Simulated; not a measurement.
# F6LiErRb2, PBE: a self-consistent calculation at fixed positions

Program: an electronic-structure code (development build), plane waves with its own PAW datasets. The cell is a known structure type with other elements put in, at an estimated volume. It was generated, and needn't be a real material.

## Input

Lengths are in Å, energies in eV and positions fractional. Keys for the starting density, mixing and convergence are left out.

```yaml
crystal:
  lattice:
    - [0.0, 4.39889805, 4.39889805]
    - [4.39889805, 0.0, 4.39889805]
    - [4.39889805, 4.39889805, 0.0]
  atoms:
    - { symbol: F, position: [0.756, 0.244, 0.244] }
    - { symbol: F, position: [0.244, 0.756, 0.244] }
    - { symbol: F, position: [0.244, 0.756, 0.756] }
    - { symbol: F, position: [0.756, 0.244, 0.756] }
    - { symbol: F, position: [0.244, 0.244, 0.756] }
    - { symbol: F, position: [0.756, 0.756, 0.244] }
    - { symbol: Li, position: [0.5, 0.5, 0.5] }
    - { symbol: Er, position: [0.0, 0.0, 0.0] }
    - { symbol: Rb, position: [0.25, 0.25, 0.25] }
    - { symbol: Rb, position: [0.75, 0.75, 0.75] }
kpoints:
  mp_grid: { grid: [4, 4, 4], shift: [0.0, 0.0, 0.0] }
magnetization:
  spin_polarized: true
scf:
  occupations: { method: fermi_dirac }
hamiltonian:
  pseudopotentials: { kind: paw }
  xc: pbe
basis:
  ecutwfc: 420
```

## Result

- Free energy: -23692.5389 eV per cell, -2369.2539 eV per atom (its zero depends on the PAW datasets)
- Energy extrapolated to zero smearing: -23692.5347 eV per cell
- Valence electrons: 85
- k-points at the start of the run: 36 (the crystal's symmetry wasn't imposed)
- Spin: collinear
- Total spin moment of the cell: about 3.0 μB

Electrons near each atom are the smooth valence density's integral over a sphere (radii in Å: F 0.96, Li 1.40, Er 1.40, Rb 1.40). The spheres may overlap, only waves up to 11 Å⁻¹ are summed, and the values aren't ionic charges. The spin moments are the program's own, from other spheres that don't overlap.

| Atom | Electrons | Spin moment, μB |
|---|---|---|
| F 1 | 6.71 | 0.01 |
| F 2 | 6.71 | 0.01 |
| F 3 | 6.71 | 0.01 |
| F 4 | 6.71 | 0.01 |
| F 5 | 6.71 | 0.01 |
| F 6 | 6.71 | 0.01 |
| Li 7 | 2.57 | 0.00 |
| Er 8 | 20.18 | 2.90 |
| Rb 9 | 7.45 | 0.00 |
| Rb 10 | 7.45 | 0.00 |

Long-wave Fourier components of the smooth valence density, as its integral over the cell times exp(-iG·r), in electrons:

| h k l | d, Å | Re | Im |
|---|---|---|---|
| 0 0 1 | 5.079 | 17.4 | 0.00 |
| 0 1 0 | 5.079 | 17.4 | 0.00 |
| 1 0 0 | 5.079 | 17.4 | 0.00 |
| 1 1 1 | 5.079 | 17.4 | 0.00 |
| 0 1 1 | 4.399 | 20.4 | 0.00 |
| 1 0 1 | 4.399 | 20.4 | 0.00 |
| 1 1 0 | 4.399 | 20.4 | 0.00 |
| 0 1 -1 | 3.111 | 14.1 | 0.00 |
| 1 0 -1 | 3.111 | 14.1 | 0.00 |
| 1 1 2 | 3.111 | 14.1 | 0.00 |
| 1 2 1 | 3.111 | 14.1 | 0.00 |
| 1 -1 0 | 3.111 | 14.1 | 0.00 |
| 2 1 1 | 3.111 | 14.1 | 0.00 |
| 0 1 2 | 2.653 | 11.2 | 0.00 |

This state isn't known to be the ground state. An open f shell has many self-consistent states, and a run often ends in a higher one.
